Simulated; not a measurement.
# YbPt3, PBE: a self-consistent calculation at fixed positions

Program: an electronic-structure code (development build), plane waves with its own PAW datasets. The cell is a known structure type with other elements put in, then strained and with its atoms displaced. It was generated, and needn't be a real material.

## Input

Lengths are in Å, energies in eV and positions fractional. Keys for the starting density, mixing and convergence are left out.

```yaml
crystal:
  lattice:
    - [3.755955, -0.104763, -0.053144]
    - [-0.104763, 3.902779, -0.040739]
    - [-0.053144, -0.040739, 3.973042]
  atoms:
    - { symbol: Yb, position: [0.990191, 0.019153, 0.941722] }
    - { symbol: Pt, position: [0.019406, 0.531008, 0.459664] }
    - { symbol: Pt, position: [0.505459, 0.065852, 0.463851] }
    - { symbol: Pt, position: [0.561362, 0.508531, 0.016522] }
kpoints:
  mp_grid: { grid: [5, 5, 5], shift: [0.0, 0.5, 0.5] }
magnetization:
  spin_polarized: false
scf:
  occupations: { method: fermi_dirac, width: 0.0853 }
  lower_state_search: "off"
hamiltonian:
  pseudopotentials: { kind: paw }
  xc: pbe
basis:
  ecutwfc: 420
```

## Result

- Free energy: -51364.4653 eV per cell, -12841.1163 eV per atom (its zero depends on the PAW datasets)
- Energy extrapolated to zero smearing: -51364.3749 eV per cell
- Valence electrons: 78
- k-points at the start of the run: 63
- Spin: not polarised

Electrons near each atom are the smooth valence density's integral over a sphere (radii in Å: Yb 1.40, Pt 1.40). The spheres may overlap, only waves up to 11 Å⁻¹ are summed, and the values aren't ionic charges.

| Atom | Electrons |
|---|---|
| Yb 1 | 22.80 |
| Pt 2 | 17.46 |
| Pt 3 | 17.45 |
| Pt 4 | 17.52 |

Long-wave Fourier components of the smooth valence density, as the integral over the cell of the density times exp(-iG·r), in electrons:

| h k l | d, Å | Re | Im |
|---|---|---|---|
| 0 0 1 | 3.971 | 5.07 | -0.92 |
| 0 1 0 | 3.898 | 4.65 | -4.30 |
| 1 0 0 | 3.751 | 6.44 | 4.89 |
| 0 1 -1 | 2.813 | 4.75 | -6.22 |
| 1 -1 0 | 2.780 | 5.50 | -4.92 |
| 1 0 -1 | 2.766 | 5.62 | -0.78 |
| 0 1 1 | 2.752 | 5.37 | 7.78 |
| 1 0 1 | 2.689 | 5.23 | 11.5 |
| 1 1 0 | 2.631 | 6.04 | 2.14 |
| 1 -1 -1 | 2.283 | 36.4 | -4.46 |
| 1 -1 1 | 2.272 | 32.3 | 10.6 |
| 1 1 -1 | 2.229 | 31.5 | -16.8 |
| 1 1 1 | 2.159 | 32.6 | -1.94 |
| 0 0 2 | 1.986 | 26.0 | 12.3 |

This state isn't known to be the ground state.
